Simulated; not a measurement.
# O3Cu2Cs2, LDA: a self-consistent calculation at fixed positions

Program: an electronic-structure code (development build), plane waves with its own PAW datasets. The cell is a known structure type with other elements put in, at an estimated volume. It was generated, and needn't be a real material.

## Input

Lengths are in Å, energies in eV and positions fractional. Keys for the starting density, mixing and convergence are left out.

```yaml
crystal:
  lattice:
    - [2.96088537, 5.12840354, 0.0]
    - [-2.96088537, 5.12840354, 0.0]
    - [0.0, -3.41893232, 4.89783736]
  atoms:
    - { symbol: O, position: [0.0, 0.0, 0.5] }
    - { symbol: O, position: [0.5, 0.0, 0.5] }
    - { symbol: O, position: [0.0, 0.5, 0.5] }
    - { symbol: Cu, position: [0.2351, 0.2351, 0.7053], spin: 1, spin_axis: [1.0, 0.0, 0.0] }
    - { symbol: Cu, position: [0.7649, 0.7649, 0.2947], spin: 1, spin_axis: [-0.5, 0.86602, 0.0] }
    - { symbol: Cs, position: [0.0, 0.0, 0.0] }
    - { symbol: Cs, position: [0.5, 0.5, 0.5] }
kpoints:
  mp_grid: { grid: [4, 4, 4], shift: [0.0, 0.0, 0.0] }
magnetization:
  noncollinear: true
  spin_orbit: false
scf:
  occupations: { method: methfessel_paxton, width: 0.0232 }
hamiltonian:
  pseudopotentials: { kind: paw }
  xc: lda
basis:
  ecutwfc: 420
```

## Result

- Free energy: -25782.3790 eV per cell, -3683.1970 eV per atom (its zero depends on the PAW datasets)
- Energy extrapolated to zero smearing: -25782.3789 eV per cell
- Valence electrons: 74
- k-points at the start of the run: 13
- Spin: spinor wavefunctions
- Total spin moment of the cell: about (0.1, 0.1, 0.0) μB

Electrons near each atom are the smooth valence density's integral over a sphere (radii in Å: O 0.95, Cu 1.40, Cs 1.40). The spheres may overlap, only waves up to 11 Å⁻¹ are summed, and the values aren't ionic charges. The spin moments are the program's own, under a smooth weight round each atom that overlaps its neighbours', so an atom can show some of a neighbour's spin and they needn't add up to the total.

| Atom | Electrons | Spin moment (x, y, z), μB |
|---|---|---|
| O 1 | 5.48 | 0.01, 0.02, 0.00 |
| O 2 | 5.48 | 0.01, 0.02, 0.00 |
| O 3 | 5.48 | 0.01, 0.02, 0.00 |
| Cu 4 | 18.56 | 0.01, 0.02, 0.00 |
| Cu 5 | 18.56 | 0.01, 0.02, 0.00 |
| Cs 6 | 6.70 | 0.00, 0.00, 0.00 |
| Cs 7 | 6.68 | 0.00, 0.00, 0.00 |

Long-wave Fourier components of the smooth valence density, as its integral over the cell times exp(-iG·r), in electrons:

| h k l | d, Å | Re | Im |
|---|---|---|---|
| 0 0 1 | 4.898 | -26.1 | 0.00 |
| 0 1 0 | 4.842 | 8.72 | 0.00 |
| 1 0 0 | 4.842 | 8.72 | 0.00 |
| 1 1 -1 | 4.842 | 8.72 | 0.00 |
| 1 1 0 | 4.205 | -27.1 | 0.00 |
| 0 1 -1 | 4.205 | -27.1 | 0.00 |
| 1 0 -1 | 4.205 | -27.1 | 0.00 |
| 0 1 1 | 2.986 | 28.4 | 0.00 |
| 1 0 1 | 2.986 | 28.4 | 0.00 |
| 1 1 -2 | 2.986 | 28.4 | 0.00 |
| 1 -1 0 | 2.961 | 30.1 | 0.00 |
| 1 2 -1 | 2.961 | 30.1 | 0.00 |
| 2 1 -1 | 2.961 | 30.1 | 0.00 |
| 1 1 1 | 2.550 | 15.8 | 0.00 |

This state isn't known to be the ground state.
